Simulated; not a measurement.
# Ni12C4, PBEsol: a self-consistent calculation at fixed positions

Program: an electronic-structure code (development build), plane waves with its own PAW datasets. The cell matches entry 1563177 of the Crystallography Open Database, at 1.040 times its volume per atom.

## Input

Lengths are in Å, energies in eV and positions fractional. Keys for the starting density, mixing and convergence are left out.

```yaml
crystal:
  lattice:
    - [4.58008912, 0.0, 0.0]
    - [0.0, 5.87852411, 0.0]
    - [0.0, 0.0, 4.06229585]
  atoms:
    - { symbol: Ni, position: [0.5263, 0.75, 0.1378] }
    - { symbol: Ni, position: [0.9737, 0.25, 0.6378] }
    - { symbol: Ni, position: [0.0263, 0.75, 0.3622] }
    - { symbol: Ni, position: [0.4737, 0.25, 0.8622] }
    - { symbol: Ni, position: [0.3182, 0.4397, 0.3372] }
    - { symbol: Ni, position: [0.1818, 0.5603, 0.8372] }
    - { symbol: Ni, position: [0.8182, 0.0603, 0.1628] }
    - { symbol: Ni, position: [0.6818, 0.9397, 0.6628] }
    - { symbol: Ni, position: [0.6818, 0.5603, 0.6628] }
    - { symbol: Ni, position: [0.8182, 0.4397, 0.1628] }
    - { symbol: Ni, position: [0.1818, 0.9397, 0.8372] }
    - { symbol: Ni, position: [0.3182, 0.0603, 0.3372] }
    - { symbol: C, position: [0.379, 0.75, 0.548] }
    - { symbol: C, position: [0.121, 0.25, 0.048] }
    - { symbol: C, position: [0.879, 0.75, 0.952] }
    - { symbol: C, position: [0.621, 0.25, 0.452] }
kpoints:
  mp_grid: { grid: [4, 3, 5], shift: [0.5, 0.5, 0.5] }
magnetization:
  spin_polarized: true
scf:
  occupations: { method: cold, width: 0.03 }
hamiltonian:
  pseudopotentials: { kind: paw }
  xc: pbesol
basis:
  ecutwfc: 420
```

## Result

- Free energy: -70634.9950 eV per cell, -4414.6872 eV per atom (its zero depends on the PAW datasets)
- Energy extrapolated to zero smearing: -70634.9947 eV per cell
- Valence electrons: 232
- k-points at the start of the run: 12
- Spin: collinear, with every site's spin moment under 0.01 μB

Electrons near each atom are the smooth valence density's integral over a sphere (radii in Å: Ni 1.38, C 1.06). The spheres may overlap, only waves up to 11 Å⁻¹ are summed, and the values aren't ionic charges.

| Atom | Electrons |
|---|---|
| Ni 1 | 19.67 |
| Ni 2 | 19.67 |
| Ni 3 | 19.67 |
| Ni 4 | 19.67 |
| Ni 5 | 19.70 |
| Ni 6 | 19.70 |
| Ni 7 | 19.70 |
| Ni 8 | 19.70 |
| Ni 9 | 19.70 |
| Ni 10 | 19.70 |
| Ni 11 | 19.70 |
| Ni 12 | 19.70 |
| C 13 | 4.72 |
| C 14 | 4.72 |
| C 15 | 4.72 |
| C 16 | 4.72 |

Long-wave Fourier components of the smooth valence density, as its integral over the cell times exp(-iG·r), in electrons:

| h k l | d, Å | Re | Im |
|---|---|---|---|
| 0 1 1 | 3.342 | 4.44 | 0.00 |
| 0 1 -1 | 3.342 | -4.44 | 0.00 |
| 1 0 1 | 3.039 | -4.93 | 0.00 |
| 1 0 -1 | 3.039 | -4.93 | 0.00 |
| 0 2 0 | 2.939 | 15.5 | 0.00 |
| 1 1 1 | 2.700 | 7.25 | 0.00 |
| 1 1 -1 | 2.700 | 7.25 | 0.00 |
| 1 -1 1 | 2.700 | -7.25 | 0.00 |
| 1 -1 -1 | 2.700 | -7.25 | 0.00 |
| 2 0 0 | 2.290 | -16.5 | 0.00 |
| 2 1 0 | 2.134 | 33.5 | 0.00 |
| 2 -1 0 | 2.134 | -33.5 | 0.00 |
| 1 2 1 | 2.113 | 37.8 | 0.00 |
| 1 2 -1 | 2.113 | 37.8 | 0.00 |

This state isn't known to be the ground state.
